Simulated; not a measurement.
# Mg4F8, r2SCAN: a self-consistent calculation at fixed positions

Program: an electronic-structure code (development build), plane waves with its own PAW datasets. The cell is strained, with displaced atoms. It was generated, and needn't be a real material.

## Input

Lengths are in Å, energies in eV and positions fractional. Keys for the starting density, mixing and convergence are left out.

```yaml
crystal:
  lattice:
    - [4.574478, 0.00511, 0.005867]
    - [0.00511, 4.624724, 0.011572]
    - [0.007744, 0.015273, 6.097491]
  atoms:
    - { symbol: Mg, position: [0.956012, 0.009926, 0.00755] }
    - { symbol: Mg, position: [0.020228, 0.00313, 0.522577] }
    - { symbol: Mg, position: [0.509231, 0.461509, 0.236098] }
    - { symbol: Mg, position: [0.483841, 0.486609, 0.75269] }
    - { symbol: F, position: [0.301761, 0.351474, 0.997945] }
    - { symbol: F, position: [0.277706, 0.298244, 0.522553] }
    - { symbol: F, position: [0.198298, 0.861508, 0.234062] }
    - { symbol: F, position: [0.120637, 0.834583, 0.780207] }
    - { symbol: F, position: [0.675265, 0.694675, 0.006775] }
    - { symbol: F, position: [0.699622, 0.670552, 0.503746] }
    - { symbol: F, position: [0.79416, 0.167688, 0.211821] }
    - { symbol: F, position: [0.813887, 0.176403, 0.741054] }
kpoints:
  mp_grid: { grid: [4, 4, 3], shift: [0.0, 0.0, 0.0] }
magnetization:
  spin_polarized: false
scf:
  occupations: { method: fermi_dirac }
  lower_state_search: "off"
hamiltonian:
  pseudopotentials: { kind: paw }
  xc: r2scan
total_charge: 1
basis:
  ecutwfc: 500
```

## Result

- Free energy: -14205.2619 eV per cell, -1183.7718 eV per atom (its zero depends on the PAW datasets)
- Energy extrapolated to zero smearing: -14205.1380 eV per cell
- Valence electrons: 95
- k-points at the start of the run: 26
- Spin: not polarised

Electrons near each atom are the smooth valence density's integral over a sphere (radii in Å: Mg 1.40, F 0.96). The spheres may overlap, only waves up to 11 Å⁻¹ are summed, and the values aren't ionic charges.

| Atom | Electrons |
|---|---|
| Mg 1 | 11.53 |
| Mg 2 | 10.45 |
| Mg 3 | 9.97 |
| Mg 4 | 9.92 |
| F 5 | 6.80 |
| F 6 | 6.80 |
| F 7 | 6.69 |
| F 8 | 6.79 |
| F 9 | 6.75 |
| F 10 | 6.71 |
| F 11 | 6.86 |
| F 12 | 6.78 |

Long-wave Fourier components of the smooth valence density, as its integral over the cell times exp(-iG·r), in electrons:

| h k l | d, Å | Re | Im |
|---|---|---|---|
| 0 0 1 | 6.097 | 4.24 | 1.84 |
| 0 1 0 | 4.625 | 2.71 | -3.89 |
| 1 0 0 | 4.574 | 2.63 | 1.87 |
| 0 1 1 | 3.694 | -0.58 | 0.39 |
| 0 1 -1 | 3.676 | 0.26 | 2.12 |
| 1 0 1 | 3.664 | -0.42 | 6.36 |
| 1 0 -1 | 3.655 | -2.39 | -1.16 |
| 1 1 0 | 3.256 | 34.6 | 3.39 |
| 1 -1 0 | 3.249 | 38.9 | -0.26 |
| 0 0 2 | 3.049 | 0.79 | -8.16 |
| 1 1 1 | 2.878 | 2.06 | 5.40 |
| 1 -1 -1 | 2.869 | 0.83 | 1.18 |
| 1 1 -1 | 2.866 | 7.68 | 4.62 |
| 1 -1 1 | 2.865 | -2.69 | 8.26 |

This state isn't known to be the ground state.
